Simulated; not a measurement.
# N2C4H4, r2SCAN: a self-consistent calculation at fixed positions

Program: an electronic-structure code (development build), plane waves with its own PAW datasets. The system is an isolated atom, molecule or cluster in a periodic box.

## Input

Lengths are in Å, energies in eV and positions fractional. Keys for the starting density, mixing and convergence are left out.

```yaml
crystal:
  lattice:
    - [11.106807, 0.0, 0.0]
    - [0.0, 11.008859, 0.0]
    - [0.0, 0.0, 11.45165]
  atoms:
    - { symbol: "N", position: [0.583054478, 0.499660805, 0.414198775], spin: 0.1667 }
    - { symbol: C, position: [0.584473162, 0.58753717, 0.494469087], spin: 0.1667 }
    - { symbol: C, position: [0.503250233, 0.585134767, 0.586959673], spin: 0.1667 }
    - { symbol: C, position: [0.411927154, 0.488605503, 0.58450992], spin: 0.1667 }
    - { symbol: "N", position: [0.414098036, 0.415253434, 0.498835215], spin: 0.1667 }
    - { symbol: C, position: [0.495794939, 0.418070974, 0.414740413], spin: 0.1667 }
    - { symbol: H, position: [0.661281799, 0.657420993, 0.489964486] }
    - { symbol: H, position: [0.49784519, 0.661791135, 0.642844368] }
    - { symbol: H, position: [0.338718201, 0.496771111, 0.656440826] }
    - { symbol: H, position: [0.499947661, 0.338208865, 0.343559174] }
kpoints:
  mp_grid: { grid: [1, 1, 1], shift: [0.0, 0.0, 0.0] }
magnetization:
  spin_polarized: true
scf:
  occupations: { method: fermi_dirac }
hamiltonian:
  pseudopotentials: { kind: paw }
  xc: r2scan
basis:
  ecutwfc: 500
total_charge: 1
```

## Result

- Free energy: -1831.7276 eV per cell, -183.1728 eV per atom (its zero depends on the PAW datasets)
- Energy extrapolated to zero smearing: -1831.7270 eV per cell
- Valence electrons: 29
- k-points at the start of the run: 1
- Spin: collinear
- Total spin moment of the cell: about 1.0 μB

Electrons near each atom are the smooth valence density's integral over a sphere (radii in Å: N 1.02, C 1.06, H 0.66). The spheres may overlap, only waves up to 11 Å⁻¹ are summed, and the values aren't ionic charges. The spin moments are the program's own, from other spheres that don't overlap.

| Atom | Electrons | Spin moment, μB |
|---|---|---|
| N 1 | 5.42 | 0.21 |
| C 2 | 4.74 | -0.01 |
| C 3 | 4.57 | 0.03 |
| C 4 | 4.77 | -0.01 |
| N 5 | 5.52 | 0.22 |
| C 6 | 4.90 | 0.00 |
| H 7 | 0.77 | 0.02 |
| H 8 | 0.90 | 0.00 |
| H 9 | 0.75 | 0.03 |
| H 10 | 0.73 | 0.00 |

Long-wave Fourier components of the smooth valence density, as its integral over the cell times exp(-iG·r), in electrons:

| h k l | d, Å | Re | Im |
|---|---|---|---|
| 0 0 1 | 11.452 | -24.7 | -0.08 |
| 1 0 0 | 11.107 | -24.8 | -0.14 |
| 0 1 0 | 11.009 | -24.6 | 0.04 |
| 1 0 1 | 7.973 | 23.8 | 0.22 |
| 1 0 -1 | 7.973 | 18.4 | -0.34 |
| 0 1 1 | 7.936 | 18.2 | 0.00 |
| 0 1 -1 | 7.936 | 23.7 | -0.15 |
| 1 1 0 | 7.819 | 18.0 | 0.47 |
| 1 -1 0 | 7.819 | 23.9 | 0.20 |
| 1 1 1 | 6.457 | -15.0 | -0.51 |
| 1 1 -1 | 6.457 | -15.2 | 0.03 |
| 1 -1 1 | 6.457 | -26.0 | -0.31 |
| 1 -1 -1 | 6.457 | -15.4 | 0.24 |
| 0 0 2 | 5.726 | 14.6 | 0.49 |

This state isn't known to be the ground state.
